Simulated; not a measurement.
# O3TiLa, r2SCAN: a self-consistent calculation at fixed positions

Program: an electronic-structure code (development build), plane waves with its own PAW datasets. The cell is a slab in vacuum. It was generated, and needn't be a real material.

## Input

Lengths are in Å, energies in eV and positions fractional. Keys for the starting density, mixing and convergence are left out.

```yaml
crystal:
  lattice:
    - [3.835751, 0.0, 0.0]
    - [0.01068, 3.934591, 0.0]
    - [0.0, 0.0, 19.01491476]
  atoms:
    - { symbol: O, position: [0.535462, 0.028796, 0.55298248] }
    - { symbol: O, position: [0.505138, 0.49046, 0.44880531] }
    - { symbol: O, position: [0.020157, 0.46987, 0.55145131] }
    - { symbol: Ti, position: [0.506419, 0.462123, 0.55149393] }
    - { symbol: La, position: [0.011485, 0.982084, 0.44701752] }
kpoints:
  mp_grid: { grid: [5, 5, 1], shift: [0.5, 0.0, 0.0] }
magnetization:
  spin_polarized: true
scf:
  occupations: { method: gaussian, width: 0.0329 }
hamiltonian:
  pseudopotentials: { kind: paw }
  xc: r2scan
efield:
  axis: 3
  dipole_correction: true
basis:
  ecutwfc: 500
```

## Result

- Free energy: -10481.1577 eV per cell, -2096.2315 eV per atom (its zero depends on the PAW datasets)
- Energy extrapolated to zero smearing: -10481.1576 eV per cell
- Valence electrons: 41
- k-points at the start of the run: 13
- Spin: collinear
- Total spin moment of the cell: about 0.4 μB

Electrons near each atom are the smooth valence density's integral over a sphere (radii in Å: O 0.95, Ti 1.40, La 1.40). The spheres may overlap, only waves up to 11 Å⁻¹ are summed, and the values aren't ionic charges. The spin moments are the program's own, from other spheres that don't overlap.

| Atom | Electrons | Spin moment, μB |
|---|---|---|
| O 1 | 5.79 | -0.02 |
| O 2 | 5.65 | 0.01 |
| O 3 | 5.76 | -0.01 |
| Ti 4 | 12.26 | 0.12 |
| La 5 | 8.08 | 0.01 |

Long-wave Fourier components of the smooth valence density, as its integral over the cell times exp(-iG·r), in electrons:

| h k l | d, Å | Re | Im |
|---|---|---|---|
| 0 0 1 | 19.015 | -38.2 | 2.24 |
| 0 0 2 | 9.508 | 30.6 | -4.49 |
| 0 0 3 | 6.338 | -20.1 | 6.43 |
| 0 0 4 | 4.754 | 8.69 | -7.64 |
| 0 1 0 | 3.935 | -7.75 | -3.62 |
| 0 1 1 | 3.853 | 8.73 | 0.79 |
| 0 1 -1 | 3.853 | 6.03 | 6.02 |
| 1 0 0 | 3.836 | -7.87 | 0.57 |
| 0 0 5 | 3.803 | 1.76 | 7.89 |
| 1 0 1 | 3.760 | 7.13 | -3.21 |
| 1 0 -1 | 3.760 | 7.80 | 2.12 |
| 0 1 2 | 3.636 | -8.79 | 1.91 |
| 0 1 -2 | 3.636 | -3.84 | -7.53 |
| 1 0 2 | 3.557 | -5.68 | 5.26 |

This state isn't known to be the ground state.
